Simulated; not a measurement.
# Ba2H2Cl2, PBE: a self-consistent calculation at fixed positions

Program: an electronic-structure code (development build), plane waves with its own PAW datasets. The cell is a slab in vacuum. It was generated, and needn't be a real material.

## Input

Lengths are in Å, energies in eV and positions fractional. Keys for the starting density, mixing and convergence are left out.

```yaml
crystal:
  lattice:
    - [7.164135, 0.0, 0.0]
    - [0.021743, 4.346765, 0.0]
    - [0.0, 0.0, 16.36239104]
  atoms:
    - { symbol: Ba, position: [0.209995, 0.008007, 0.57056382] }
    - { symbol: Ba, position: [0.780793, 0.544621, 0.4367889] }
    - { symbol: H, position: [0.994973, 0.995482, 0.42943618] }
    - { symbol: H, position: [0.008475, 0.524308, 0.56552832] }
    - { symbol: Cl, position: [0.662834, 0.044412, 0.56339857] }
    - { symbol: Cl, position: [0.327169, 0.503499, 0.43542345] }
kpoints:
  mp_grid: { grid: [3, 4, 1], shift: [0.0, 0.0, 0.0] }
magnetization:
  spin_polarized: false
scf:
  occupations: { method: fermi_dirac }
hamiltonian:
  pseudopotentials: { kind: paw }
  xc: pbe
basis:
  ecutwfc: 420
efield:
  axis: 3
  dipole_correction: true
```

## Result

- Free energy: -14097.4099 eV per cell, -2349.5683 eV per atom (its zero depends on the PAW datasets)
- Energy extrapolated to zero smearing: -14097.4099 eV per cell
- Valence electrons: 36
- k-points at the start of the run: 7
- Spin: not polarised

Electrons near each atom are the smooth valence density's integral over a sphere (radii in Å: Ba 1.40, H 0.66, Cl 1.28). The spheres may overlap, only waves up to 11 Å⁻¹ are summed, and the values aren't ionic charges.

| Atom | Electrons |
|---|---|
| Ba 1 | 7.32 |
| Ba 2 | 7.33 |
| H 3 | 0.62 |
| H 4 | 0.63 |
| Cl 5 | 6.21 |
| Cl 6 | 6.19 |

Long-wave Fourier components of the smooth valence density, as the integral over the cell of the density times exp(-iG·r), in electrons:

| h k l | d, Å | Re | Im |
|---|---|---|---|
| 0 0 1 | 16.362 | -32.0 | 0.30 |
| 0 0 2 | 8.181 | 21.7 | -0.39 |
| 1 0 0 | 7.164 | -0.62 | -0.12 |
| 1 0 1 | 6.563 | 2.07 | 0.05 |
| 1 0 -1 | 6.563 | -0.82 | -0.12 |
| 0 0 3 | 5.454 | -9.04 | 0.22 |
| 1 0 2 | 5.390 | -2.90 | 0.28 |
| 1 0 -2 | 5.390 | 1.66 | 0.54 |
| 0 1 0 | 4.347 | 0.02 | 0.12 |
| 1 0 3 | 4.340 | 2.77 | -0.68 |
| 1 0 -3 | 4.340 | -1.65 | -0.87 |
| 0 1 1 | 4.201 | 1.31 | 7.21 |
| 0 1 -1 | 4.201 | -1.13 | -7.43 |
| 0 0 4 | 4.091 | -1.88 | 0.10 |

This state isn't known to be the ground state.
